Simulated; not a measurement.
# CsSOH, LDA: a self-consistent calculation at fixed positions

Program: an electronic-structure code (development build), plane waves with its own PAW datasets. The system is an isolated atom, molecule or cluster in a periodic box.

## Input

Lengths are in Å, energies in eV and positions fractional. Keys for the starting density, mixing and convergence are left out.

```yaml
crystal:
  lattice:
    - [10.414394, 0.0, 0.0]
    - [0.0, 11.653477, 0.0]
    - [0.0, 0.0, 11.302493]
  atoms:
    - { symbol: Cs, position: [0.624103812, 0.617567937, 0.542956806], spin: 0.6667 }
    - { symbol: S, position: [0.626984505, 0.353500317, 0.639842703], spin: 0.6667 }
    - { symbol: O, position: [0.426650256, 0.646499683, 0.379416628], spin: 0.6667 }
    - { symbol: H, position: [0.373015495, 0.57781333, 0.360157297] }
kpoints:
  mp_grid: { grid: [1, 1, 1], shift: [0.0, 0.0, 0.0] }
magnetization:
  spin_polarized: true
scf:
  occupations: { method: gaussian, width: 0.0517 }
hamiltonian:
  pseudopotentials: { kind: paw }
  xc: lda
basis:
  ecutwfc: 420
```

## Result

- Free energy: -6941.5555 eV per cell, -1735.3889 eV per atom (its zero depends on the PAW datasets)
- Energy extrapolated to zero smearing: -6941.5358 eV per cell
- Valence electrons: 22
- k-points at the start of the run: 1
- Spin: collinear
- Total spin moment of the cell: about 2.0 μB

Electrons near each atom are the smooth valence density's integral over a sphere (radii in Å: Cs 1.40, S 1.32, O 0.95, H 0.66). The spheres may overlap, only waves up to 11 Å⁻¹ are summed, and the values aren't ionic charges. The spin moments are the program's own, from other spheres that don't overlap.

| Atom | Electrons | Spin moment, μB |
|---|---|---|
| Cs 1 | 6.68 | 0.01 |
| S 2 | 4.84 | 1.28 |
| O 3 | 5.61 | 0.14 |
| H 4 | 0.97 | 0.00 |

Long-wave Fourier components of the smooth valence density, as its integral over the cell times exp(-iG·r), in electrons:

| h k l | d, Å | Re | Im |
|---|---|---|---|
| 0 1 0 | 11.653 | -13.9 | 6.02 |
| 0 0 1 | 11.303 | -16.4 | 1.62 |
| 1 0 0 | 10.414 | -15.7 | 6.18 |
| 0 1 1 | 8.113 | 16.2 | -6.67 |
| 0 1 -1 | 8.113 | 4.67 | -4.79 |
| 1 1 0 | 7.765 | 12.1 | -9.06 |
| 1 -1 0 | 7.765 | 7.69 | 1.08 |
| 1 0 1 | 7.659 | 5.00 | -5.06 |
| 1 0 -1 | 7.659 | 18.3 | -4.93 |
| 1 1 1 | 6.400 | -8.40 | 7.63 |
| 1 1 -1 | 6.400 | -7.54 | 8.11 |
| 1 -1 1 | 6.400 | 1.72 | -0.93 |
| 1 -1 -1 | 6.400 | -15.4 | -1.52 |
| 0 2 0 | 5.827 | -1.89 | -7.95 |

This state isn't known to be the ground state.
